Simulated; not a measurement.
# CdAs, r2SCAN: a self-consistent calculation at fixed positions

Program: an electronic-structure code (development build), plane waves with its own PAW datasets. The cell is a known structure type with other elements put in, at an estimated volume. It was generated, and needn't be a real material.

## Input

Lengths are in Å, energies in eV and positions fractional. Keys for the starting density, mixing and convergence are left out.

```yaml
crystal:
  lattice:
    - [0.0, 2.959889, 2.959889]
    - [2.959889, 0.0, 2.959889]
    - [2.959889, 2.959889, 0.0]
  atoms:
    - { symbol: Cd, position: [0.5, 0.5, 0.5] }
    - { symbol: As, position: [0.0, 0.0, 0.0] }
kpoints:
  mp_grid: { grid: [5, 5, 5], shift: [0.0, 0.0, 0.0] }
magnetization:
  spin_polarized: false
scf:
  occupations: { method: fermi_dirac }
  lower_state_search: "off"
hamiltonian:
  pseudopotentials: { kind: paw }
  xc: r2scan
basis:
  ecutwfc: 500
```

## Result

- Free energy: -13132.4697 eV per cell, -6566.2348 eV per atom (its zero depends on the PAW datasets)
- Energy extrapolated to zero smearing: -13132.4512 eV per cell
- Valence electrons: 35
- k-points at the start of the run: 10
- Spin: not polarised

Electrons near each atom are the smooth valence density's integral over a sphere (radii in Å: Cd 1.40, As 1.40). The spheres may overlap, only waves up to 11 Å⁻¹ are summed, and the values aren't ionic charges.

| Atom | Electrons |
|---|---|
| Cd 1 | 18.55 |
| As 2 | 13.82 |

Long-wave Fourier components of the smooth valence density, as its integral over the cell times exp(-iG·r), in electrons:

| h k l | d, Å | Re | Im |
|---|---|---|---|
| 0 1 0 | 3.418 | -3.67 | 0.00 |
| 1 0 0 | 3.418 | -3.67 | 0.00 |
| 1 1 1 | 3.418 | -3.67 | 0.00 |
| 0 0 1 | 3.418 | -3.67 | 0.00 |
| 0 1 1 | 2.960 | 23.2 | 0.00 |
| 1 0 1 | 2.960 | 23.2 | 0.00 |
| 1 1 0 | 2.960 | 23.2 | 0.00 |
| 0 1 -1 | 2.093 | 17.2 | 0.00 |
| 1 0 -1 | 2.093 | 17.2 | 0.00 |
| 1 1 2 | 2.093 | 17.2 | 0.00 |
| 1 2 1 | 2.093 | 17.2 | 0.00 |
| 1 -1 0 | 2.093 | 17.2 | 0.00 |
| 2 1 1 | 2.093 | 17.2 | 0.00 |
| 0 1 2 | 1.785 | -1.67 | 0.00 |

This state isn't known to be the ground state.
